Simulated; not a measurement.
# Na2O4Cu2, r2SCAN +U: a self-consistent calculation at fixed positions

Program: an electronic-structure code (development build), plane waves with its own PAW datasets. The cell matches entry 1529687 of the Crystallography Open Database, at 0.993 times its volume per atom.

## Input

Lengths are in Å, energies in eV and positions fractional. Keys for the starting density, mixing and convergence are left out.

```yaml
crystal:
  lattice:
    - [3.16853011, 1.37064171, 0.0]
    - [6.33706021, -2.74128342, 0.0]
    - [3.11486984, 0.0, -5.2320957]
  atoms:
    - { symbol: Na, position: [0.5, 0.25, 0.5] }
    - { symbol: Na, position: [0.5, 0.75, 0.5] }
    - { symbol: O, position: [0.3334, 0.1667, 0.2227] }
    - { symbol: O, position: [0.3334, 0.6667, 0.2227] }
    - { symbol: O, position: [0.6666, 0.3333, 0.7773] }
    - { symbol: O, position: [0.6666, 0.8333, 0.7773] }
    - { symbol: Cu, position: [0.0, 0.0, 0.0] }
    - { symbol: Cu, position: [0.0, 0.5, 0.0] }
kpoints:
  mp_grid: { grid: [7, 4, 4], shift: [0.0, 0.5, 0.0] }
magnetization:
  spin_polarized: true
scf:
  occupations: { method: fermi_dirac }
hamiltonian:
  pseudopotentials: { kind: paw }
  xc: r2scan
  hubbard:
    projectors: all-electron-ortho-atomic
    sites: [{ species: Cu, l: d, u: 2.87, j: 0.91 }]
basis:
  ecutwfc: 500
```

## Result

- Free energy: -18511.5455 eV per cell, -2313.9432 eV per atom (its zero depends on the PAW datasets)
- Energy extrapolated to zero smearing: -18511.5438 eV per cell
- Valence electrons: 80
- k-points at the start of the run: 56
- Spin: collinear, with every site's spin moment under 0.01 μB

Electrons near each atom are the smooth valence density's integral over a sphere (radii in Å: Na 1.40, O 0.95, Cu 1.40). The spheres may overlap, only waves up to 11 Å⁻¹ are summed, and the values aren't ionic charges.

| Atom | Electrons |
|---|---|
| Na 1 | 8.42 |
| Na 2 | 8.42 |
| O 3 | 5.67 |
| O 4 | 5.67 |
| O 5 | 5.67 |
| O 6 | 5.67 |
| Cu 7 | 19.83 |
| Cu 8 | 19.83 |

Long-wave Fourier components of the smooth valence density, as its integral over the cell times exp(-iG·r), in electrons:

| h k l | d, Å | Re | Im |
|---|---|---|---|
| 0 0 1 | 5.232 | 22.1 | 0.00 |
| 1 2 1 | 3.168 | 30.0 | 0.00 |
| 1 2 0 | 2.723 | 31.8 | 0.00 |
| 1 2 2 | 2.698 | 52.5 | 0.00 |
| 0 0 2 | 2.616 | 24.1 | 0.00 |
| 1 0 0 | 2.449 | 6.21 | 0.00 |
| 0 2 0 | 2.449 | 6.21 | 0.00 |
| 1 0 1 | 2.444 | 23.8 | 0.00 |
| 0 2 1 | 2.444 | 23.8 | 0.00 |
| 1 0 -1 | 2.045 | 43.8 | 0.00 |
| 0 2 -1 | 2.045 | 43.8 | 0.00 |
| 1 0 2 | 2.037 | 14.5 | 0.00 |
| 0 2 2 | 2.037 | 14.5 | 0.00 |
| 1 2 -1 | 2.027 | 0.75 | 0.00 |

This state isn't known to be the ground state.
